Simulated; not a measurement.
# Cu4Li4O8, PBE +U: a self-consistent calculation at fixed positions

Program: an electronic-structure code (development build), plane waves with its own PAW datasets. The cell is a known structure type with other elements put in, at an estimated volume. It was generated, and needn't be a real material.

## Input

Lengths are in Å, energies in eV and positions fractional. Keys for the starting density, mixing and convergence are left out.

```yaml
crystal:
  lattice:
    - [3.31725584, 3.31725584, 0.0]
    - [0.0, 3.31725584, 5.20711319]
    - [3.31725584, 0.0, 5.20711319]
  atoms:
    - { symbol: Cu, position: [0.3605, 0.3895, 0.3895] }
    - { symbol: Cu, position: [0.8605, 0.8895, 0.8895] }
    - { symbol: Cu, position: [0.1395, 0.1105, 0.1105] }
    - { symbol: Cu, position: [0.6395, 0.6105, 0.6105] }
    - { symbol: Li, position: [0.0, 0.75, 0.25] }
    - { symbol: Li, position: [0.5, 0.25, 0.75] }
    - { symbol: Li, position: [0.0, 0.25, 0.75] }
    - { symbol: Li, position: [0.5, 0.75, 0.25] }
    - { symbol: O, position: [0.3555, 0.8945, 0.8945] }
    - { symbol: O, position: [0.8555, 0.3945, 0.3945] }
    - { symbol: O, position: [0.1445, 0.6055, 0.6055] }
    - { symbol: O, position: [0.6445, 0.1055, 0.1055] }
    - { symbol: O, position: [0.25, 0.0, 0.5] }
    - { symbol: O, position: [0.75, 0.5, 0.0] }
    - { symbol: O, position: [0.25, 0.5, 0.0] }
    - { symbol: O, position: [0.75, 0.0, 0.5] }
kpoints:
  mp_grid: { grid: [4, 4, 4], shift: [0.0, 0.5, 0.5] }
magnetization:
  spin_polarized: true
scf:
  occupations: { method: fermi_dirac }
hamiltonian:
  pseudopotentials: { kind: paw }
  xc: pbe
  hubbard:
    projectors: all-electron-ortho-atomic
    sites: [{ species: Cu, l: d, u_eff: 5.55 }]
basis:
  ecutwfc: 420
```

## Result

- Free energy: -31827.2103 eV per cell, -1989.2006 eV per atom (its zero depends on the PAW datasets)
- Energy extrapolated to zero smearing: -31827.1286 eV per cell
- Valence electrons: 136
- k-points at the start of the run: 11
- Spin: collinear
- Total spin moment of the cell: about 8.0 μB

Electrons near each atom are the smooth valence density's integral over a sphere (radii in Å: Cu 1.40, Li 1.40, O 0.95). The spheres may overlap, only waves up to 11 Å⁻¹ are summed, and the values aren't ionic charges. The spin moments are the program's own, from other spheres that don't overlap.

| Atom | Electrons | Spin moment, μB |
|---|---|---|
| Cu 1 | 18.89 | 0.21 |
| Cu 2 | 18.89 | 0.21 |
| Cu 3 | 18.89 | 0.21 |
| Cu 4 | 18.89 | 0.21 |
| Li 5 | 5.40 | 0.00 |
| Li 6 | 5.40 | 0.00 |
| Li 7 | 5.40 | 0.00 |
| Li 8 | 5.40 | 0.00 |
| O 9 | 5.54 | 0.44 |
| O 10 | 5.54 | 0.44 |
| O 11 | 5.54 | 0.44 |
| O 12 | 5.54 | 0.44 |
| O 13 | 5.34 | 1.31 |
| O 14 | 5.34 | 1.31 |
| O 15 | 5.34 | 1.31 |
| O 16 | 5.34 | 1.31 |

Long-wave Fourier components of the smooth valence density, as its integral over the cell times exp(-iG·r), in electrons:

| h k l | d, Å | Re | Im |
|---|---|---|---|
| 0 1 1 | 5.207 | 6.11 | 0.00 |
| 1 0 -1 | 2.798 | 39.2 | 0.00 |
| 1 1 2 | 2.798 | -39.2 | 0.00 |
| 1 -1 0 | 2.798 | 39.2 | 0.00 |
| 1 2 1 | 2.798 | -39.2 | 0.00 |
| 0 2 2 | 2.604 | -42.1 | 0.00 |
| 0 1 -1 | 2.346 | 45.1 | 0.00 |
| 2 1 1 | 2.346 | -45.1 | 0.00 |
| 0 0 2 | 2.139 | 18.5 | 0.00 |
| 2 2 2 | 2.139 | -18.5 | 0.00 |
| 0 2 0 | 2.139 | 18.5 | 0.00 |
| 2 0 0 | 2.139 | -18.5 | 0.00 |
| 1 2 3 | 2.048 | -10.9 | 0.00 |
| 1 -1 -2 | 2.048 | 10.9 | 0.00 |

This state isn't known to be the ground state.
